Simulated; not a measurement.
# C2H2I, r2SCAN: a self-consistent calculation at fixed positions

Program: an electronic-structure code (development build), plane waves with its own PAW datasets. The system is an isolated atom, molecule or cluster in a periodic box.

## Input

Lengths are in Å, energies in eV and positions fractional. Keys for the starting density, mixing and convergence are left out.

```yaml
crystal:
  lattice:
    - [10.476344, 0.0, 0.0]
    - [0.0, 10.06125, 0.0]
    - [0.0, 0.0, 11.698914]
  atoms:
    - { symbol: C, position: [0.499796849, 0.555125042, 0.433966556], spin: 0.0 }
    - { symbol: C, position: [0.408259642, 0.488126596, 0.48610185], spin: 1.0 }
    - { symbol: H, position: [0.480987943, 0.600274625, 0.349071954], spin: 0.0 }
    - { symbol: H, position: [0.591740358, 0.567740308, 0.470333515], spin: 0.0 }
    - { symbol: I, position: [0.447822084, 0.399725375, 0.650928046], spin: 0.0 }
kpoints:
  mp_grid: { grid: [1, 1, 1], shift: [0.0, 0.0, 0.0] }
magnetization:
  spin_polarized: true
scf:
  occupations: { method: fermi_dirac }
hamiltonian:
  pseudopotentials: { kind: paw }
  xc: r2scan
basis:
  ecutwfc: 500
```

## Result

- Free energy: -8059.7386 eV per cell, -1611.9477 eV per atom (its zero depends on the PAW datasets)
- Energy extrapolated to zero smearing: -8059.7386 eV per cell
- Valence electrons: 27
- k-points at the start of the run: 1
- Spin: collinear
- Total spin moment of the cell: about 1.0 μB

Electrons near each atom are the smooth valence density's integral over a sphere (radii in Å: C 1.06, H 0.66, I 1.40). The spheres may overlap, only waves up to 11 Å⁻¹ are summed, and the values aren't ionic charges. The spin moments are the program's own, from other spheres that don't overlap.

| Atom | Electrons | Spin moment, μB |
|---|---|---|
| C 1 | 4.61 | -0.01 |
| C 2 | 3.92 | 0.28 |
| H 3 | 0.83 | 0.01 |
| H 4 | 0.89 | 0.02 |
| I 5 | 15.07 | 0.06 |

Long-wave Fourier components of the smooth valence density, as its integral over the cell times exp(-iG·r), in electrons:

| h k l | d, Å | Re | Im |
|---|---|---|---|
| 0 0 1 | 11.699 | -18.4 | 10.5 |
| 1 0 0 | 10.476 | -24.0 | -6.95 |
| 0 1 0 | 10.061 | -22.0 | -7.57 |
| 1 0 1 | 7.804 | 20.3 | -4.79 |
| 1 0 -1 | 7.804 | 12.4 | 13.9 |
| 0 1 1 | 7.628 | 23.6 | -3.90 |
| 0 1 -1 | 7.628 | 6.99 | 11.5 |
| 1 1 0 | 7.257 | 16.4 | 12.3 |
| 1 -1 0 | 7.257 | 22.7 | -1.07 |
| 1 1 1 | 6.167 | -22.2 | -2.52 |
| 1 1 -1 | 6.167 | -1.14 | -11.7 |
| 1 -1 1 | 6.167 | -10.9 | 8.75 |
| 1 -1 -1 | 6.167 | -20.0 | -9.56 |
| 0 0 2 | 5.849 | 1.61 | -9.53 |

This state isn't known to be the ground state.
